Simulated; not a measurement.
# S8Tl4Au2P2, r2SCAN: a self-consistent calculation at fixed positions

Program: an electronic-structure code (development build), plane waves with its own PAW datasets. The cell is a slab in vacuum. It was generated, and needn't be a real material.

## Input

Lengths are in Å, energies in eV and positions fractional. Keys for the starting density, mixing and convergence are left out.

```yaml
crystal:
  lattice:
    - [11.369751, 0.0, 0.0]
    - [-0.341224, -6.474906, 0.0]
    - [0.0, 0.0, 21.71430055]
  atoms:
    - { symbol: S, position: [0.089472, 0.85167, 0.47158316] }
    - { symbol: S, position: [0.620836, 0.110959, 0.49120587] }
    - { symbol: S, position: [0.457161, 0.105762, 0.5988202] }
    - { symbol: S, position: [0.922277, 0.863408, 0.59389344] }
    - { symbol: Tl, position: [0.985578, 0.391707, 0.50871224] }
    - { symbol: Tl, position: [0.579543, 0.548259, 0.56717656] }
    - { symbol: S, position: [0.212373, 0.304961, 0.60662144] }
    - { symbol: S, position: [0.346632, 0.701554, 0.47458495] }
    - { symbol: Au, position: [0.949367, 0.001211, 0.40015002] }
    - { symbol: Au, position: [0.767542, 0.969764, 0.53888418] }
    - { symbol: P, position: [0.68949, 0.266791, 0.41404322] }
    - { symbol: P, position: [0.210291, 0.695492, 0.42419027] }
    - { symbol: Tl, position: [0.207725, 0.790338, 0.6085529] }
    - { symbol: Tl, position: [0.341619, 0.187205, 0.47034985] }
    - { symbol: S, position: [0.788451, 0.563011, 0.43992735] }
    - { symbol: S, position: [0.110911, 0.42342, 0.3914471] }
kpoints:
  mp_grid: { grid: [2, 3, 1], shift: [0.5, 0.0, 0.0] }
magnetization:
  spin_polarized: false
scf:
  occupations: { method: fermi_dirac }
  lower_state_search: "off"
hamiltonian:
  pseudopotentials: { kind: paw }
  xc: r2scan
efield:
  axis: 3
  dipole_correction: true
basis:
  ecutwfc: 500
```

## Result

- Free energy: -80921.7811 eV per cell, -5057.6113 eV per atom (its zero depends on the PAW datasets)
- Energy extrapolated to zero smearing: -80921.6008 eV per cell
- Valence electrons: 148
- k-points at the start of the run: 3
- Spin: not polarised

Electrons near each atom are the smooth valence density's integral over a sphere (radii in Å: S 1.32, Tl 1.40, Au 1.40, P 1.39). The spheres may overlap, only waves up to 11 Å⁻¹ are summed, and the values aren't ionic charges.

| Atom | Electrons |
|---|---|
| S 1 | 5.41 |
| S 2 | 5.57 |
| S 3 | 4.93 |
| S 4 | 5.18 |
| Tl 5 | 11.12 |
| Tl 6 | 11.09 |
| S 7 | 4.91 |
| S 8 | 5.53 |
| Au 9 | 17.62 |
| Au 10 | 18.00 |
| P 11 | 4.39 |
| P 12 | 5.29 |
| Tl 13 | 11.10 |
| Tl 14 | 11.14 |
| S 15 | 5.13 |
| S 16 | 5.22 |

Long-wave Fourier components of the smooth valence density, as the integral over the cell of the density times exp(-iG·r), in electrons:

| h k l | d, Å | Re | Im |
|---|---|---|---|
| 0 0 1 | 21.714 | -131 | 2.61 |
| 1 0 0 | 11.354 | 20.9 | 2.26 |
| 0 0 2 | 10.857 | 87.4 | -3.82 |
| 1 0 1 | 10.062 | -12.9 | -17.0 |
| 1 0 -1 | 10.062 | -20.3 | 8.14 |
| 1 0 2 | 7.847 | 3.25 | 29.0 |
| 1 0 -2 | 7.847 | 8.62 | -10.6 |
| 0 0 3 | 7.238 | -36.2 | 3.33 |
| 0 1 0 | 6.475 | 21.6 | 0.64 |
| 0 1 1 | 6.205 | -25.8 | -1.14 |
| 0 1 -1 | 6.205 | -11.3 | 2.02 |
| 1 0 3 | 6.103 | 0.89 | -31.5 |
| 1 0 -3 | 6.103 | 10.0 | 6.26 |
| 1 -1 0 | 5.756 | 9.27 | 5.48 |

This state isn't known to be the ground state.
